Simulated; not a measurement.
# Mg2Rh2Cl2, a composed functional: a self-consistent calculation at fixed positions

Program: an electronic-structure code (development build), plane waves with its own PAW datasets. The cell is a known structure type with other elements put in, at an estimated volume. It was generated, and needn't be a real material.

## Input

Lengths are in Å, energies in eV and positions fractional. Keys for the starting density, mixing and convergence are left out.

```yaml
crystal:
  lattice:
    - [3.834279, 0.0, 0.0]
    - [0.0, 3.834279, 0.0]
    - [0.0, 0.0, 6.626365]
  atoms:
    - { symbol: Mg, position: [0.0, 0.0, 0.0] }
    - { symbol: Mg, position: [0.5, 0.5, 0.0] }
    - { symbol: Rh, position: [0.0, 0.5, 0.75] }
    - { symbol: Rh, position: [0.5, 0.0, 0.25] }
    - { symbol: Cl, position: [0.0, 0.5, 0.357] }
    - { symbol: Cl, position: [0.5, 0.0, 0.643] }
kpoints:
  mp_grid: { grid: [3, 3, 2], shift: [0, 0, 0] }
magnetization:
  spin_polarized: false
scf:
  occupations: { method: fermi_dirac }
hamiltonian:
  pseudopotentials: { kind: paw }
  xc:
    exchange: pbe
    correlation: pbe
    exx: { coeff: 0.333, omega: 0.17 }
basis:
  ecutwfc: 420
```

## Result

The hybrid ran on the mesh above. Its free energy and density were then corrected to a 5×5×3 mesh, by adding the change that a PBE run showed between the two meshes.

- Free energy: -18819.4638 eV per cell, -3136.5773 eV per atom (its zero depends on the PAW datasets)
- Valence electrons: 68
- k-points at the start of the run: 6
- Spin: not polarised

Electrons near each atom are the smooth valence density's integral over a sphere (radii in Å: Mg 1.40, Rh 1.40, Cl 1.28). The spheres may overlap, only waves up to 11 Å⁻¹ are summed, and the values aren't ionic charges.

| Atom | Electrons |
|---|---|
| Mg 1 | 9.43 |
| Mg 2 | 9.43 |
| Rh 3 | 16.29 |
| Rh 4 | 16.29 |
| Cl 5 | 6.21 |
| Cl 6 | 6.21 |

Long-wave Fourier components of the smooth valence density, as its integral over the cell times exp(-iG·r), in electrons:

| h k l | d, Å | Re | Im |
|---|---|---|---|
| 0 0 1 | 6.626 | 10.7 | 0.00 |
| 0 1 1 | 3.319 | 0.00 | -17.2 |
| 0 1 -1 | 3.319 | 0.00 | 17.2 |
| 1 0 1 | 3.319 | 0.00 | 17.2 |
| 1 0 -1 | 3.319 | 0.00 | -17.2 |
| 0 0 2 | 3.313 | -10.0 | 0.00 |
| 1 1 0 | 2.711 | -12.3 | 0.00 |
| 1 -1 0 | 2.711 | -12.3 | 0.00 |
| 1 1 1 | 2.509 | 16.0 | 0.00 |
| 1 1 -1 | 2.509 | 16.0 | 0.00 |
| 1 -1 1 | 2.509 | 16.0 | 0.00 |
| 1 -1 -1 | 2.509 | 16.0 | 0.00 |
| 0 1 2 | 2.507 | 0.00 | -5.26 |
| 0 1 -2 | 2.507 | 0.00 | 5.26 |

This state isn't known to be the ground state.
